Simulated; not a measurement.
# Br2O2, r2SCAN: a self-consistent calculation at fixed positions

Program: an electronic-structure code (development build), plane waves with its own PAW datasets. The cell is a known structure type with other elements put in, then strained and with its atoms displaced. It was generated, and needn't be a real material.

## Input

Lengths are in Å, energies in eV and positions fractional. Keys for the starting density, mixing and convergence are left out.

```yaml
crystal:
  lattice:
    - [1.836651, 3.136046, -0.004518]
    - [-1.770018, 3.097576, -0.043224]
    - [0.062961, -0.044837, 5.871584]
  atoms:
    - { symbol: Br, position: [0.656108, 0.679429, 0.029998] }
    - { symbol: Br, position: [0.315974, 0.378104, 0.502952] }
    - { symbol: O, position: [0.669878, 0.694753, 0.337751] }
    - { symbol: O, position: [0.266435, 0.335848, 0.857942] }
kpoints:
  mp_grid: { grid: [6, 6, 3], shift: [0.0, 0.5, 0.0] }
magnetization:
  spin_polarized: false
scf:
  occupations: { method: gaussian, width: 0.239 }
  lower_state_search: "off"
hamiltonian:
  pseudopotentials: { kind: paw }
  xc: r2scan
basis:
  ecutwfc: 500
```

## Result

- Free energy: -6712.7089 eV per cell, -1678.1772 eV per atom (its zero depends on the PAW datasets)
- Energy extrapolated to zero smearing: -6712.6970 eV per cell
- Valence electrons: 26
- k-points at the start of the run: 54
- Spin: not polarised

Electrons near each atom are the smooth valence density's integral over a sphere (radii in Å: Br 1.40, O 0.95). The spheres may overlap, only waves up to 11 Å⁻¹ are summed, and the values aren't ionic charges.

| Atom | Electrons |
|---|---|
| Br 1 | 6.28 |
| Br 2 | 5.98 |
| O 3 | 5.56 |
| O 4 | 5.44 |

Long-wave Fourier components of the smooth valence density, as the integral over the cell of the density times exp(-iG·r), in electrons:

| h k l | d, Å | Re | Im |
|---|---|---|---|
| 0 0 1 | 5.870 | 0.41 | -1.25 |
| 1 0 0 | 3.150 | -5.41 | -0.85 |
| 1 1 0 | 3.116 | -8.85 | -0.34 |
| 0 1 0 | 3.092 | -6.99 | 0.88 |
| 0 0 2 | 2.935 | 2.38 | 7.02 |
| 1 0 1 | 2.789 | 7.18 | 1.19 |
| 1 1 -1 | 2.770 | 4.02 | -0.91 |
| 0 1 -1 | 2.766 | -6.38 | -0.31 |
| 1 0 -1 | 2.763 | -6.26 | -2.04 |
| 1 1 1 | 2.735 | -5.91 | -0.84 |
| 0 1 1 | 2.706 | 6.45 | -1.01 |
| 1 0 2 | 2.159 | 0.66 | -2.19 |
| 0 1 -2 | 2.157 | -0.82 | 1.79 |
| 1 1 -2 | 2.153 | 0.65 | 5.21 |

This state isn't known to be the ground state.
